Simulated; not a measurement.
# I2Fe4Sr2Bi2, r2SCAN with spin-orbit coupling: a self-consistent calculation at fixed positions

Program: an electronic-structure code (development build), plane waves with its own PAW datasets. The cell is a known structure type with other elements put in, at an estimated volume. It was generated, and needn't be a real material.

## Input

Lengths are in Å, energies in eV and positions fractional. Keys for the starting density, mixing and convergence are left out.

```yaml
crystal:
  lattice:
    - [6.080894, 0.0, 0.0]
    - [3.040447, -7.007582, 0.0]
    - [0.0, 0.0, -5.940063]
  atoms:
    - { symbol: I, position: [0.7445, 0.511, 0.75] }
    - { symbol: I, position: [0.2555, 0.489, 0.25] }
    - { symbol: Fe, position: [0.247, 0.0, 0.0] }
    - { symbol: Fe, position: [0.753, 0.0, 0.5] }
    - { symbol: Fe, position: [0.753, 0.0, 0.0] }
    - { symbol: Fe, position: [0.247, 0.0, 0.5] }
    - { symbol: Sr, position: [0.405, 0.19, 0.75] }
    - { symbol: Sr, position: [0.595, 0.81, 0.25] }
    - { symbol: Bi, position: [0.0739, 0.8522, 0.75] }
    - { symbol: Bi, position: [0.9261, 0.1478, 0.25] }
kpoints:
  mp_grid: { grid: [3, 3, 3], shift: [0.0, 0.5, 0.5] }
magnetization:
  noncollinear: true
  spin_orbit: true
scf:
  occupations: { method: fermi_dirac }
hamiltonian:
  pseudopotentials: { kind: paw_fr }
  xc: r2scan
basis:
  ecutwfc: 500
```

## Result

- Free energy: -64813.5100 eV per cell, -6481.3510 eV per atom (its zero depends on the PAW datasets)
- Energy extrapolated to zero smearing: -64813.2066 eV per cell
- Valence electrons: 148
- k-points at the start of the run: 8
- Spin: spinor wavefunctions, with every site's spin moment under 0.01 μB

Electrons near each atom are the smooth valence density's integral over a sphere (radii in Å: I 1.40, Fe 1.40, Sr 1.40, Bi 1.40). The spheres may overlap, only waves up to 11 Å⁻¹ are summed, and the values aren't ionic charges.

| Atom | Electrons |
|---|---|
| I 1 | 15.08 |
| I 2 | 15.08 |
| Fe 3 | 16.04 |
| Fe 4 | 16.04 |
| Fe 5 | 16.04 |
| Fe 6 | 16.04 |
| Sr 7 | 8.42 |
| Sr 8 | 8.42 |
| Bi 9 | 13.37 |
| Bi 10 | 13.37 |

Long-wave Fourier components of the smooth valence density, as its integral over the cell times exp(-iG·r), in electrons:

| h k l | d, Å | Re | Im |
|---|---|---|---|
| 0 1 0 | 7.008 | 51.2 | 0.00 |
| 1 0 0 | 5.578 | 9.23 | 0.00 |
| 1 1 0 | 5.578 | 9.23 | 0.00 |
| 0 1 1 | 4.531 | -6.91 | 0.00 |
| 0 1 -1 | 4.531 | 6.91 | 0.00 |
| 1 0 1 | 4.066 | -9.11 | 0.00 |
| 1 0 -1 | 4.066 | 9.11 | 0.00 |
| 1 1 1 | 4.066 | 9.11 | 0.00 |
| 1 1 -1 | 4.066 | -9.11 | 0.00 |
| 1 -1 0 | 3.705 | 9.32 | 0.00 |
| 1 2 0 | 3.705 | 9.32 | 0.00 |
| 0 2 0 | 3.504 | 59.6 | 0.00 |
| 1 -1 1 | 3.143 | 46.8 | 0.00 |
| 1 -1 -1 | 3.143 | -46.8 | 0.00 |

A later search on this cell and these settings reached a lower state, so the state above isn't the ground state.
